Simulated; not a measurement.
# Rb4Si4H8, PBEsol: a self-consistent calculation at fixed positions

Program: an electronic-structure code (development build), plane waves with its own PAW datasets. The cell is a known structure type with other elements put in, at an estimated volume, with no exact symmetry. It was generated, and needn't be a real material.

## Input

Lengths are in Å, energies in eV and positions fractional. Keys for the starting density, mixing and convergence are left out.

```yaml
crystal:
  lattice:
    - [7.27419187, -0.00116726, -0.00682212]
    - [-0.00070175, 4.32862304, -0.00276912]
    - [-0.00873698, -0.00589509, 9.22388672]
  atoms:
    - { symbol: Rb, position: [0.386369, 0.261795, 0.167496] }
    - { symbol: Rb, position: [0.105551, 0.73047, 0.673548] }
    - { symbol: Rb, position: [0.89013, 0.247851, 0.324563] }
    - { symbol: Rb, position: [0.611239, 0.762715, 0.833105] }
    - { symbol: Si, position: [0.438947, 0.25772, 0.526024] }
    - { symbol: Si, position: [0.056415, 0.754206, 0.033258] }
    - { symbol: Si, position: [0.930995, 0.247422, 0.958566] }
    - { symbol: Si, position: [0.569395, 0.75163, 0.474999] }
    - { symbol: H, position: [0.207848, 0.246718, 0.488394] }
    - { symbol: H, position: [0.281694, 0.762239, 0.983346] }
    - { symbol: H, position: [0.708976, 0.224702, 0.022883] }
    - { symbol: H, position: [0.781266, 0.751563, 0.520972] }
    - { symbol: H, position: [0.116066, 0.753538, 0.201205] }
    - { symbol: H, position: [0.401762, 0.239577, 0.694545] }
    - { symbol: H, position: [0.601226, 0.7551, 0.295503] }
    - { symbol: H, position: [0.908743, 0.24739, 0.780668] }
kpoints:
  mp_grid: { grid: [3, 4, 2], shift: [0.0, 0.5, 0.5] }
magnetization:
  spin_polarized: false
scf:
  occupations: { method: gaussian, width: 0.0203 }
  lower_state_search: "off"
hamiltonian:
  pseudopotentials: { kind: paw }
  xc: pbesol
basis:
  ecutwfc: 420
```

## Result

- Free energy: -15477.3406 eV per cell, -967.3338 eV per atom (its zero depends on the PAW datasets)
- Energy extrapolated to zero smearing: -15477.3391 eV per cell
- Valence electrons: 60
- k-points at the start of the run: 12
- Spin: not polarised

Electrons near each atom are the smooth valence density's integral over a sphere (radii in Å: Rb 1.40, Si 1.40, H 0.66). The spheres may overlap, only waves up to 11 Å⁻¹ are summed, and the values aren't ionic charges.

| Atom | Electrons |
|---|---|
| Rb 1 | 7.48 |
| Rb 2 | 7.49 |
| Rb 3 | 7.48 |
| Rb 4 | 7.49 |
| Si 5 | 3.54 |
| Si 6 | 3.49 |
| Si 7 | 3.46 |
| Si 8 | 3.56 |
| H 9 | 0.62 |
| H 10 | 0.63 |
| H 11 | 0.62 |
| H 12 | 0.66 |
| H 13 | 0.66 |
| H 14 | 0.67 |
| H 15 | 0.63 |
| H 16 | 0.64 |

Long-wave Fourier components of the smooth valence density, as its integral over the cell times exp(-iG·r), in electrons:

| h k l | d, Å | Re | Im |
|---|---|---|---|
| 0 0 1 | 9.224 | 0.41 | 0.16 |
| 1 0 0 | 7.274 | 0.30 | 0.38 |
| 1 0 -1 | 5.717 | 0.39 | -0.35 |
| 1 0 1 | 5.707 | -0.08 | 0.20 |
| 0 0 2 | 4.612 | -4.13 | -0.37 |
| 0 1 0 | 4.329 | -0.25 | -0.05 |
| 0 1 -1 | 3.921 | 15.6 | 0.15 |
| 0 1 1 | 3.917 | -14.4 | 0.27 |
| 1 0 -2 | 3.898 | 12.0 | 0.09 |
| 1 0 2 | 3.892 | -14.0 | 0.02 |
| 1 -1 0 | 3.720 | -0.12 | 1.06 |
| 1 1 0 | 3.719 | -0.73 | 1.01 |
| 2 0 0 | 3.637 | 6.61 | -0.12 |
| 1 1 -1 | 3.452 | 0.15 | 1.24 |

This state isn't known to be the ground state.
